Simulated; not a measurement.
# Ge2CaAu2, a composed functional: a self-consistent calculation at fixed positions

Program: an electronic-structure code (development build), plane waves with its own PAW datasets. The cell is a known structure type with other elements put in, then strained and with its atoms displaced. It was generated, and needn't be a real material.

## Input

Lengths are in Å, energies in eV and positions fractional. Keys for the starting density, mixing and convergence are left out.

```yaml
crystal:
  lattice:
    - [0.005912, 4.391641, 0.011749]
    - [4.411789, 0.005912, -0.007246]
    - [2.218188, 2.183636, -5.670395]
  atoms:
    - { symbol: Ge, position: [0.367799, 0.338064, 0.202755] }
    - { symbol: Ge, position: [0.628546, 0.626836, 0.819771] }
    - { symbol: Ca, position: [0.085166, 0.023005, 0.983975] }
    - { symbol: Au, position: [0.797271, 0.258493, 0.477973] }
    - { symbol: Au, position: [0.253121, 0.692159, 0.498323] }
kpoints:
  mp_grid: { grid: [5, 5, 3], shift: [0.0, 0.0, 0.5] }
magnetization:
  spin_polarized: false
scf:
  occupations: { method: methfessel_paxton, width: 0.0289 }
  lower_state_search: "off"
hamiltonian:
  pseudopotentials: { kind: paw }
  xc:
    exchange: { pbe: { weight: 1.0, kappa: 0.684, mu: 0.2192 } }
    correlation: { pbe: { weight: 1.0, beta: 0.0454 } }
basis:
  ecutwfc: 420
```

## Result

- Free energy: -36738.9737 eV per cell, -7347.7947 eV per atom (its zero depends on the PAW datasets)
- Energy extrapolated to zero smearing: -36738.9737 eV per cell
- Valence electrons: 76
- k-points at the start of the run: 38
- Spin: not polarised

Electrons near each atom are the smooth valence density's integral over a sphere (radii in Å: Ge 1.40, Ca 1.40, Au 1.40). The spheres may overlap, only waves up to 11 Å⁻¹ are summed, and the values aren't ionic charges.

| Atom | Electrons |
|---|---|
| Ge 1 | 13.16 |
| Ge 2 | 13.01 |
| Ca 3 | 8.39 |
| Au 4 | 17.82 |
| Au 5 | 17.77 |

Long-wave Fourier components of the smooth valence density, as its integral over the cell times exp(-iG·r), in electrons:

| h k l | d, Å | Re | Im |
|---|---|---|---|
| 0 0 1 | 5.673 | -15.8 | -2.25 |
| 0 1 1 | 4.116 | -10.5 | -0.24 |
| 0 1 0 | 4.107 | -12.9 | -3.45 |
| 1 0 0 | 4.103 | -5.43 | -4.37 |
| 1 0 1 | 4.088 | -16.6 | -1.54 |
| 1 1 1 | 3.117 | -1.37 | -3.93 |
| 1 -1 0 | 3.108 | 1.90 | 3.33 |
| 0 1 2 | 2.876 | 2.20 | -0.18 |
| 1 0 -1 | 2.873 | 7.99 | -1.51 |
| 0 1 -1 | 2.867 | 20.7 | 0.90 |
| 1 0 2 | 2.858 | 5.51 | -1.81 |
| 0 0 2 | 2.836 | 13.3 | 6.32 |
| 1 1 0 | 2.733 | 21.3 | -3.67 |
| 1 -1 -1 | 2.733 | 32.4 | -10.8 |

This state isn't known to be the ground state.
